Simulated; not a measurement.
# Ti2Te4, LDA: a self-consistent calculation at fixed positions

Program: an electronic-structure code (development build), plane waves with its own PAW datasets. The cell is a known structure type with other elements put in, at an estimated volume. It was generated, and needn't be a real material.

## Input

Lengths are in Å, energies in eV and positions fractional. Keys for the starting density, mixing and convergence are left out.

```yaml
crystal:
  lattice:
    - [3.911167, 0.0, 0.0]
    - [0.0, 5.340829, 0.0]
    - [0.0, 0.0, 6.34532]
  atoms:
    - { symbol: Ti, position: [0.0, 0.0, 0.0], spin: 1, spin_axis: [0.06892, 0.76438, 0.64107] }
    - { symbol: Ti, position: [0.5, 0.5, 0.5], spin: 1, spin_axis: [-0.19728, 0.17185, 0.96517] }
    - { symbol: Te, position: [0.0, 0.22, 0.36] }
    - { symbol: Te, position: [0.5, 0.28, 0.86] }
    - { symbol: Te, position: [0.0, 0.78, 0.64] }
    - { symbol: Te, position: [0.5, 0.72, 0.14] }
kpoints:
  mp_grid: { grid: [5, 4, 3], shift: [0.5, 0.0, 0.0] }
magnetization:
  noncollinear: true
  spin_orbit: false
scf:
  occupations: { method: fermi_dirac }
hamiltonian:
  pseudopotentials: { kind: paw }
  xc: lda
basis:
  ecutwfc: 420
```

## Result

- Free energy: -32212.0096 eV per cell, -5368.6683 eV per atom (its zero depends on the PAW datasets)
- Energy extrapolated to zero smearing: -32211.9517 eV per cell
- Valence electrons: 88
- k-points at the start of the run: 18
- Spin: spinor wavefunctions, with every site's spin moment under 0.01 μB

Electrons near each atom are the smooth valence density's integral over a sphere (radii in Å: Ti 1.40, Te 1.40). The spheres may overlap, only waves up to 11 Å⁻¹ are summed, and the values aren't ionic charges.

| Atom | Electrons |
|---|---|
| Ti 1 | 11.33 |
| Ti 2 | 11.33 |
| Te 3 | 14.36 |
| Te 4 | 14.36 |
| Te 5 | 14.36 |
| Te 6 | 14.36 |

Long-wave Fourier components of the smooth valence density, as its integral over the cell times exp(-iG·r), in electrons:

| h k l | d, Å | Re | Im |
|---|---|---|---|
| 0 1 1 | 4.086 | 12.3 | 0.00 |
| 0 1 -1 | 4.086 | 12.3 | 0.00 |
| 1 0 1 | 3.329 | -10.2 | 0.00 |
| 1 0 -1 | 3.329 | -10.2 | 0.00 |
| 0 0 2 | 3.173 | 7.81 | 0.00 |
| 1 1 0 | 3.155 | 22.6 | 0.00 |
| 1 -1 0 | 3.155 | 22.6 | 0.00 |
| 1 1 1 | 2.825 | -27.0 | 0.00 |
| 1 1 -1 | 2.825 | 27.0 | 0.00 |
| 1 -1 1 | 2.825 | 27.0 | 0.00 |
| 1 -1 -1 | 2.825 | -27.0 | 0.00 |
| 0 1 2 | 2.728 | 33.2 | 0.00 |
| 0 1 -2 | 2.728 | -33.2 | 0.00 |
| 0 2 0 | 2.670 | -18.3 | 0.00 |

This state isn't known to be the ground state.
